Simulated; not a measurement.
# Sb2Ca4, PBE: a self-consistent calculation at fixed positions

Program: an electronic-structure code (development build), plane waves with its own PAW datasets. The cell is a crystal's, with a point defect. It was generated, and needn't be a real material.

## Input

Lengths are in Å, energies in eV and positions fractional. Keys for the starting density, mixing and convergence are left out.

```yaml
crystal:
  lattice:
    - [0.019623, 4.65308, 0.003344]
    - [4.64001, 0.019623, -0.018043]
    - [2.361345, 2.330508, -8.084357]
  atoms:
    - { symbol: Sb, position: [0.158534, 0.152002, 0.729779] }
    - { symbol: Ca, position: [0.653437, 0.604373, 0.707383] }
    - { symbol: Ca, position: [0.368674, 0.37589, 0.333676] }
    - { symbol: Ca, position: [0.515876, 0.998114, 0.985853] }
    - { symbol: Sb, position: [0.954183, 0.462962, 0.023731] }
    - { symbol: Ca, position: [0.828709, 0.909167, 0.29447] }
kpoints:
  mp_grid: { grid: [4, 4, 3], shift: [0.0, 0.0, 0.0] }
magnetization:
  spin_polarized: false
scf:
  occupations: { method: gaussian, width: 0.0311 }
  lower_state_search: "off"
hamiltonian:
  pseudopotentials: { kind: paw }
  xc: pbe
basis:
  ecutwfc: 420
```

## Result

- Free energy: -20238.1595 eV per cell, -3373.0266 eV per atom (its zero depends on the PAW datasets)
- Energy extrapolated to zero smearing: -20238.1588 eV per cell
- Valence electrons: 70
- k-points at the start of the run: 26
- Spin: not polarised

Electrons near each atom are the smooth valence density's integral over a sphere (radii in Å: Sb 1.40, Ca 1.40). The spheres may overlap, only waves up to 11 Å⁻¹ are summed, and the values aren't ionic charges.

| Atom | Electrons |
|---|---|
| Sb 1 | 13.20 |
| Ca 2 | 8.47 |
| Ca 3 | 8.48 |
| Ca 4 | 8.58 |
| Sb 5 | 13.23 |
| Ca 6 | 8.56 |

Long-wave Fourier components of the smooth valence density, as its integral over the cell times exp(-iG·r), in electrons:

| h k l | d, Å | Re | Im |
|---|---|---|---|
| 0 0 1 | 8.077 | 11.5 | 4.68 |
| 1 0 0 | 4.473 | 4.44 | 1.23 |
| 1 0 1 | 4.469 | 11.4 | 5.60 |
| 0 1 1 | 4.469 | 1.87 | 0.89 |
| 0 1 0 | 4.450 | -2.00 | -8.81 |
| 0 0 2 | 4.038 | -8.64 | 1.18 |
| 0 1 2 | 3.529 | -5.68 | 5.81 |
| 1 0 -1 | 3.523 | -0.23 | 3.33 |
| 1 0 2 | 3.518 | 2.84 | -1.01 |
| 0 1 -1 | 3.501 | -5.58 | -2.59 |
| 1 1 1 | 3.299 | 11.1 | -8.64 |
| 1 -1 0 | 3.272 | 10.7 | 1.03 |
| 1 1 2 | 3.059 | -23.4 | 3.50 |
| 1 1 0 | 3.050 | -17.6 | -6.78 |

This state isn't known to be the ground state.
